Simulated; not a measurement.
# Ti4Hg2S4, PBE: a self-consistent calculation at fixed positions

Program: an electronic-structure code (development build), plane waves with its own PAW datasets. The cell is a known structure type with other elements put in, then strained and with its atoms displaced. It was generated, and needn't be a real material.

## Input

Lengths are in Å, energies in eV and positions fractional. Keys for the starting density, mixing and convergence are left out.

```yaml
crystal:
  lattice:
    - [3.907181, 0.00048, -0.000403]
    - [0.000951, 7.725798, -0.019452]
    - [-1.874545, -0.015514, 6.089618]
  atoms:
    - { symbol: Ti, position: [0.620581, 0.171791, 0.423112] }
    - { symbol: Ti, position: [0.36965, 0.655591, 0.092801] }
    - { symbol: Ti, position: [0.374009, 0.852967, 0.582886] }
    - { symbol: Ti, position: [0.582704, 0.346851, 0.911083] }
    - { symbol: Hg, position: [0.967206, 0.984847, 0.991745] }
    - { symbol: Hg, position: [0.033384, 0.49816, 0.502259] }
    - { symbol: S, position: [0.152029, 0.374474, 0.229575] }
    - { symbol: S, position: [0.799329, 0.88932, 0.259583] }
    - { symbol: S, position: [0.813006, 0.626345, 0.790706] }
    - { symbol: S, position: [0.183566, 0.125772, 0.731599] }
kpoints:
  mp_grid: { grid: [5, 3, 3], shift: [0.5, 0.5, 0.5] }
magnetization:
  spin_polarized: false
scf:
  occupations: { method: fermi_dirac }
  lower_state_search: "off"
hamiltonian:
  pseudopotentials: { kind: paw }
  xc: pbe
basis:
  ecutwfc: 420
```

## Result

- Free energy: -41234.6644 eV per cell, -4123.4664 eV per atom (its zero depends on the PAW datasets)
- Energy extrapolated to zero smearing: -41234.4916 eV per cell
- Valence electrons: 112
- k-points at the start of the run: 23
- Spin: not polarised

Electrons near each atom are the smooth valence density's integral over a sphere (radii in Å: Ti 1.40, Hg 1.40, S 1.32). The spheres may overlap, only waves up to 11 Å⁻¹ are summed, and the values aren't ionic charges.

| Atom | Electrons |
|---|---|
| Ti 1 | 10.80 |
| Ti 2 | 10.83 |
| Ti 3 | 10.76 |
| Ti 4 | 10.86 |
| Hg 5 | 18.98 |
| Hg 6 | 18.94 |
| S 7 | 5.71 |
| S 8 | 5.70 |
| S 9 | 5.47 |
| S 10 | 5.58 |

Long-wave Fourier components of the smooth valence density, as its integral over the cell times exp(-iG·r), in electrons:

| h k l | d, Å | Re | Im |
|---|---|---|---|
| 0 1 0 | 7.726 | -0.36 | 0.37 |
| 0 0 1 | 6.089 | 0.25 | 1.18 |
| 0 1 -1 | 4.794 | 12.2 | 1.93 |
| 0 1 1 | 4.771 | 13.3 | 4.34 |
| 0 2 0 | 3.863 | 16.6 | 4.28 |
| 1 0 0 | 3.734 | 8.89 | -1.76 |
| 1 0 -1 | 3.706 | -0.58 | 5.29 |
| 1 -1 0 | 3.364 | -8.97 | 3.59 |
| 1 1 0 | 3.360 | 9.64 | 8.03 |
| 1 1 -1 | 3.344 | 23.0 | 3.29 |
| 1 -1 -1 | 3.339 | 24.0 | -3.04 |
| 0 2 -1 | 3.269 | 3.46 | 0.03 |
| 0 2 1 | 3.255 | -2.22 | 2.83 |
| 0 0 2 | 3.045 | 29.1 | 0.84 |

This state isn't known to be the ground state.
